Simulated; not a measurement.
# Co6Hf8, a composed functional: a self-consistent calculation at fixed positions

Program: an electronic-structure code (development build), plane waves with its own PAW datasets. The cell is a known structure type with other elements put in, at an estimated volume. It was generated, and needn't be a real material.

## Input

Lengths are in Å, energies in eV and positions fractional. Keys for the starting density, mixing and convergence are left out.

```yaml
crystal:
  lattice:
    - [0.0, 4.91438884, 4.91438884]
    - [4.91438884, 0.0, 4.91438884]
    - [4.91438884, 4.91438884, 0.0]
  atoms:
    - { symbol: Co, position: [0.125, 0.125, 0.125] }
    - { symbol: Co, position: [0.875, 0.875, 0.875] }
    - { symbol: Co, position: [0.5, 0.5, 0.5] }
    - { symbol: Co, position: [0.0, 0.5, 0.5] }
    - { symbol: Co, position: [0.5, 0.5, 0.0] }
    - { symbol: Co, position: [0.5, 0.0, 0.5] }
    - { symbol: Hf, position: [0.2621, 0.2621, 0.2621] }
    - { symbol: Hf, position: [0.2863, 0.7379, 0.7379] }
    - { symbol: Hf, position: [0.2621, 0.2621, 0.7137] }
    - { symbol: Hf, position: [0.7379, 0.2863, 0.7379] }
    - { symbol: Hf, position: [0.7137, 0.2621, 0.2621] }
    - { symbol: Hf, position: [0.7379, 0.7379, 0.7379] }
    - { symbol: Hf, position: [0.2621, 0.7137, 0.2621] }
    - { symbol: Hf, position: [0.7379, 0.7379, 0.2863] }
kpoints:
  mp_grid: { grid: [3, 3, 3], shift: [0.0, 0.0, 0.0] }
magnetization:
  spin_polarized: false
scf:
  occupations: { method: fermi_dirac }
  lower_state_search: "off"
hamiltonian:
  pseudopotentials: { kind: paw }
  xc:
    exchange: { pbe: { weight: 1.0, kappa: 0.747, mu: 0.1801 } }
    correlation: { pbe: { weight: 1.0, beta: 0.0545 } }
basis:
  ecutwfc: 420
```

## Result

- Free energy: -156052.5231 eV per cell, -11146.6088 eV per atom (its zero depends on the PAW datasets)
- Energy extrapolated to zero smearing: -156052.3046 eV per cell
- Valence electrons: 310
- k-points at the start of the run: 4
- Spin: not polarised

Electrons near each atom are the smooth valence density's integral over a sphere (radii in Å: Co 1.39, Hf 1.40). The spheres may overlap, only waves up to 11 Å⁻¹ are summed, and the values aren't ionic charges.

| Atom | Electrons |
|---|---|
| Co 1 | 17.31 |
| Co 2 | 17.31 |
| Co 3 | 17.87 |
| Co 4 | 17.87 |
| Co 5 | 17.87 |
| Co 6 | 17.87 |
| Hf 7 | 24.43 |
| Hf 8 | 24.43 |
| Hf 9 | 24.43 |
| Hf 10 | 24.43 |
| Hf 11 | 24.43 |
| Hf 12 | 24.43 |
| Hf 13 | 24.43 |
| Hf 14 | 24.43 |

Long-wave Fourier components of the smooth valence density, as its integral over the cell times exp(-iG·r), in electrons:

| h k l | d, Å | Re | Im |
|---|---|---|---|
| 0 0 1 | 5.675 | -29.9 | 0.00 |
| 0 1 0 | 5.675 | -29.9 | 0.00 |
| 1 0 0 | 5.675 | -29.9 | 0.00 |
| 1 1 1 | 5.675 | 29.9 | 0.00 |
| 1 2 1 | 3.475 | -30.8 | 0.00 |
| 2 1 1 | 3.475 | -30.8 | 0.00 |
| 0 1 -1 | 3.475 | 30.8 | 0.00 |
| 1 0 -1 | 3.475 | 30.8 | 0.00 |
| 1 1 2 | 3.475 | -30.8 | 0.00 |
| 1 -1 0 | 3.475 | 30.8 | 0.00 |
| 0 1 2 | 2.963 | -37.6 | 0.00 |
| 0 2 1 | 2.963 | -37.6 | 0.00 |
| 1 0 2 | 2.963 | -37.6 | 0.00 |
| 1 1 -1 | 2.963 | 37.6 | 0.00 |

This state isn't known to be the ground state.
